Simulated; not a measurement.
# KNi2In9, PBEsol with spin-orbit coupling: a self-consistent calculation at fixed positions

Program: an electronic-structure code (development build), plane waves with its own PAW datasets. The cell is strained, with displaced atoms. It was generated, and needn't be a real material.

## Input

Lengths are in Å, energies in eV and positions fractional. Keys for the starting density, mixing and convergence are left out.

```yaml
crystal:
  lattice:
    - [4.350276, 7.344434, -0.034816]
    - [-4.254763, 7.289289, 0.084149]
    - [-0.057348, 0.01373, 4.057454]
  atoms:
    - { symbol: K, position: [0.992722, 0.002818, 0.023813] }
    - { symbol: Ni, position: [0.355179, 0.334913, 0.985526] }
    - { symbol: Ni, position: [0.663521, 0.67678, 0.025682] }
    - { symbol: In, position: [0.192523, 0.22288, 0.467772] }
    - { symbol: In, position: [0.780307, 0.414709, 0.524435] }
    - { symbol: In, position: [0.598278, 0.183843, 0.477773] }
    - { symbol: In, position: [0.789006, 0.792621, 0.497255] }
    - { symbol: In, position: [0.193689, 0.607841, 0.540461] }
    - { symbol: In, position: [0.432357, 0.817688, 0.505213] }
    - { symbol: In, position: [0.005834, 0.483064, 0.990275] }
    - { symbol: In, position: [0.482321, 0.512237, 0.021377] }
    - { symbol: In, position: [0.513175, 0.980754, 0.005366] }
kpoints:
  mp_grid: { grid: [3, 3, 5], shift: [0.5, 0.0, 0.5] }
magnetization:
  noncollinear: true
  spin_orbit: true
scf:
  occupations: { method: fermi_dirac }
hamiltonian:
  pseudopotentials: { kind: paw_fr }
  xc: pbesol
basis:
  ecutwfc: 420
```

## Result

- Free energy: -62872.1229 eV per cell, -5239.3436 eV per atom (its zero depends on the PAW datasets)
- Energy extrapolated to zero smearing: -62872.0446 eV per cell
- Valence electrons: 162
- k-points at the start of the run: 23
- Spin: spinor wavefunctions, with every site's spin moment under 0.01 μB

Electrons near each atom are the smooth valence density's integral over a sphere (radii in Å: K 1.40, Ni 1.38, In 1.40). The spheres may overlap, only waves up to 11 Å⁻¹ are summed, and the values aren't ionic charges.

| Atom | Electrons |
|---|---|
| K 1 | 7.86 |
| Ni 2 | 17.90 |
| Ni 3 | 18.08 |
| In 4 | 11.55 |
| In 5 | 11.53 |
| In 6 | 11.56 |
| In 7 | 11.64 |
| In 8 | 11.54 |
| In 9 | 11.66 |
| In 10 | 11.69 |
| In 11 | 11.76 |
| In 12 | 11.89 |

Long-wave Fourier components of the smooth valence density, as its integral over the cell times exp(-iG·r), in electrons:

| h k l | d, Å | Re | Im |
|---|---|---|---|
| 1 0 0 | 7.458 | -30.0 | 3.61 |
| 0 1 0 | 7.373 | -24.6 | 2.58 |
| 1 1 0 | 7.316 | -29.4 | 0.52 |
| 1 -1 0 | 4.301 | 16.8 | 6.10 |
| 2 1 0 | 4.267 | 21.3 | -3.40 |
| 1 2 0 | 4.219 | 17.2 | -3.96 |
| 0 0 1 | 4.056 | 8.97 | -2.27 |
| 2 0 0 | 3.729 | 0.84 | -4.25 |
| 0 2 0 | 3.687 | -6.04 | 4.45 |
| 2 2 0 | 3.658 | -6.93 | 9.50 |
| 0 1 1 | 3.596 | -13.9 | -3.53 |
| 1 0 -1 | 3.595 | -17.3 | -4.43 |
| 1 1 1 | 3.558 | -12.0 | 2.36 |
| 1 1 -1 | 3.537 | -5.36 | 0.23 |

This state isn't known to be the ground state.
